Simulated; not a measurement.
# Ru8O16, a composed functional: a self-consistent calculation at fixed positions

Program: an electronic-structure code (development build), plane waves with its own PAW datasets. The cell is disordered. It was generated, and needn't be a real material.

## Input

Lengths are in Å, energies in eV and positions fractional. Keys for the starting density, mixing and convergence are left out.

```yaml
crystal:
  lattice:
    - [5.908048, 0.607961, 1.448617]
    - [-1.452499, 7.304466, 1.660617]
    - [1.165776, 1.039334, 6.148562]
  atoms:
    - { symbol: Ru, position: [0.707823, 0.746367, 0.730969] }
    - { symbol: Ru, position: [0.465083, 0.104615, 0.662893] }
    - { symbol: Ru, position: [0.925303, 0.367506, 0.10322] }
    - { symbol: Ru, position: [0.971571, 0.251108, 0.669832] }
    - { symbol: Ru, position: [0.202579, 0.08996, 0.153013] }
    - { symbol: Ru, position: [0.530984, 0.848195, 0.149559] }
    - { symbol: Ru, position: [0.312149, 0.503515, 0.188727] }
    - { symbol: Ru, position: [0.182347, 0.743189, 0.840139] }
    - { symbol: O, position: [0.992268, 0.561272, 0.706653] }
    - { symbol: O, position: [0.331008, 0.972876, 0.449421] }
    - { symbol: O, position: [0.855647, 0.063219, 0.497778] }
    - { symbol: O, position: [0.112426, 0.787806, 0.462145] }
    - { symbol: O, position: [0.798799, 0.656549, 0.177368] }
    - { symbol: O, position: [0.529603, 0.494346, 0.416067] }
    - { symbol: O, position: [0.951712, 0.566062, 0.450502] }
    - { symbol: O, position: [0.506592, 0.449739, 0.829921] }
    - { symbol: O, position: [0.42968, 0.222257, 0.287383] }
    - { symbol: O, position: [0.669347, 0.094477, 0.215855] }
    - { symbol: O, position: [0.026434, 0.966066, 0.646092] }
    - { symbol: O, position: [0.83663, 0.900773, 0.245559] }
    - { symbol: O, position: [0.081523, 0.786378, 0.203768] }
    - { symbol: O, position: [0.038272, 0.994278, 0.925066] }
    - { symbol: O, position: [0.311779, 0.618512, 0.540775] }
    - { symbol: O, position: [0.65035, 0.300778, 0.975667] }
kpoints:
  mp_grid: { grid: [4, 3, 4], shift: [0.5, 0.5, 0.0] }
magnetization:
  spin_polarized: false
scf:
  occupations: { method: fermi_dirac }
  lower_state_search: "off"
hamiltonian:
  pseudopotentials: { kind: paw }
  xc: { exchange: slater, correlation: lyp }
basis:
  ecutwfc: 420
```

## Result

- Free energy: -54352.3996 eV per cell, -2264.6833 eV per atom (its zero depends on the PAW datasets)
- Energy extrapolated to zero smearing: -54351.9917 eV per cell
- Valence electrons: 224
- k-points at the start of the run: 24
- Spin: not polarised

Electrons near each atom are the smooth valence density's integral over a sphere (radii in Å: Ru 1.40, O 0.95). The spheres may overlap, only waves up to 11 Å⁻¹ are summed, and the values aren't ionic charges.

| Atom | Electrons |
|---|---|
| Ru 1 | 14.79 |
| Ru 2 | 14.71 |
| Ru 3 | 14.75 |
| Ru 4 | 14.73 |
| Ru 5 | 14.91 |
| Ru 6 | 14.86 |
| Ru 7 | 14.86 |
| Ru 8 | 14.98 |
| O 9 | 5.49 |
| O 10 | 5.52 |
| O 11 | 5.48 |
| O 12 | 5.55 |
| O 13 | 5.40 |
| O 14 | 5.33 |
| O 15 | 5.42 |
| O 16 | 5.34 |
| O 17 | 5.50 |
| O 18 | 5.47 |
| O 19 | 5.52 |
| O 20 | 5.43 |
| O 21 | 5.48 |
| O 22 | 5.47 |
| O 23 | 5.43 |
| O 24 | 5.44 |

Long-wave Fourier components of the smooth valence density, as the integral over the cell of the density times exp(-iG·r), in electrons:

| h k l | d, Å | Re | Im |
|---|---|---|---|
| 0 1 0 | 7.037 | 10.9 | 10.5 |
| 1 0 0 | 5.416 | 11.2 | -10.5 |
| 0 1 1 | 5.337 | -10.3 | -0.45 |
| 0 0 1 | 5.304 | 4.73 | -8.83 |
| 1 0 1 | 5.169 | -9.09 | 11.2 |
| 1 -1 0 | 4.803 | -7.45 | -3.60 |
| 1 1 1 | 4.567 | 6.44 | -4.55 |
| 1 1 0 | 3.916 | 1.85 | -2.29 |
| 1 -1 1 | 3.854 | 5.75 | -2.05 |
| 0 2 1 | 3.650 | 3.51 | 0.26 |
| 0 1 -1 | 3.618 | -1.97 | -1.58 |
| 0 2 0 | 3.519 | -1.94 | -7.57 |
| 1 -1 -1 | 3.325 | -5.66 | 6.80 |
| 1 -2 0 | 3.280 | 4.33 | -19.0 |

This state isn't known to be the ground state.
